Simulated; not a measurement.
# Ir4Lu4Si4, r2SCAN: a self-consistent calculation at fixed positions

Program: an electronic-structure code (development build), plane waves with its own PAW datasets. The cell is a slab in vacuum. It was generated, and needn't be a real material.

## Input

Lengths are in Å, energies in eV and positions fractional. Keys for the starting density, mixing and convergence are left out.

```yaml
crystal:
  lattice:
    - [6.609586, 0.0, 0.0]
    - [0.008104, 4.009273, 0.0]
    - [0.0, 0.0, 23.32526382]
  atoms:
    - { symbol: Ir, position: [0.34022, 0.240054, 0.48599205] }
    - { symbol: Ir, position: [0.131918, 0.693312, 0.63558826] }
    - { symbol: Ir, position: [0.866334, 0.3206, 0.36441174] }
    - { symbol: Ir, position: [0.649288, 0.718348, 0.51081211] }
    - { symbol: Lu, position: [0.985812, 0.228711, 0.55486952] }
    - { symbol: Lu, position: [0.499774, 0.814616, 0.39668336] }
    - { symbol: Lu, position: [0.481497, 0.145188, 0.58477136] }
    - { symbol: Lu, position: [0.044306, 0.736769, 0.43120189] }
    - { symbol: Si, position: [0.206299, 0.273283, 0.38679033] }
    - { symbol: Si, position: [0.266703, 0.705725, 0.52957329] }
    - { symbol: Si, position: [0.688873, 0.225135, 0.45885085] }
    - { symbol: Si, position: [0.772197, 0.689232, 0.62005023] }
kpoints:
  mp_grid: { grid: [3, 5, 1], shift: [0.5, 0.0, 0.0] }
magnetization:
  spin_polarized: false
scf:
  occupations: { method: fermi_dirac }
  lower_state_search: "off"
hamiltonian:
  pseudopotentials: { kind: paw }
  xc: r2scan
efield:
  axis: 3
  dipole_correction: true
basis:
  ecutwfc: 500
```

## Result

- Free energy: -109328.2544 eV per cell, -9110.6879 eV per atom (its zero depends on the PAW datasets)
- Energy extrapolated to zero smearing: -109328.1325 eV per cell
- Valence electrons: 184
- k-points at the start of the run: 8
- Spin: not polarised

Electrons near each atom are the smooth valence density's integral over a sphere (radii in Å: Ir 1.40, Lu 1.40, Si 1.40). The spheres may overlap, only waves up to 11 Å⁻¹ are summed, and the values aren't ionic charges.

| Atom | Electrons |
|---|---|
| Ir 1 | 16.66 |
| Ir 2 | 15.88 |
| Ir 3 | 16.05 |
| Ir 4 | 16.35 |
| Lu 5 | 23.03 |
| Lu 6 | 23.05 |
| Lu 7 | 23.21 |
| Lu 8 | 23.31 |
| Si 9 | 3.94 |
| Si 10 | 4.26 |
| Si 11 | 4.10 |
| Si 12 | 3.36 |

Long-wave Fourier components of the smooth valence density, as its integral over the cell times exp(-iG·r), in electrons:

| h k l | d, Å | Re | Im |
|---|---|---|---|
| 0 0 1 | 23.325 | -156 | -4.90 |
| 0 0 2 | 11.663 | 88.0 | 6.27 |
| 0 0 3 | 7.775 | -14.7 | -2.55 |
| 1 0 0 | 6.610 | 2.40 | -7.47 |
| 1 0 1 | 6.359 | 10.3 | 7.65 |
| 1 0 -1 | 6.359 | -9.54 | 5.90 |
| 0 0 4 | 5.831 | -32.5 | -5.00 |
| 1 0 2 | 5.750 | -16.4 | -4.99 |
| 1 0 -2 | 5.750 | 4.92 | -4.53 |
| 1 0 3 | 5.036 | 7.97 | -0.51 |
| 1 0 -3 | 5.036 | 7.42 | 3.99 |
| 0 0 5 | 4.665 | 43.4 | 13.1 |
| 1 0 4 | 4.373 | 10.8 | 6.83 |
| 1 0 -4 | 4.373 | -18.2 | -3.67 |

This state isn't known to be the ground state.
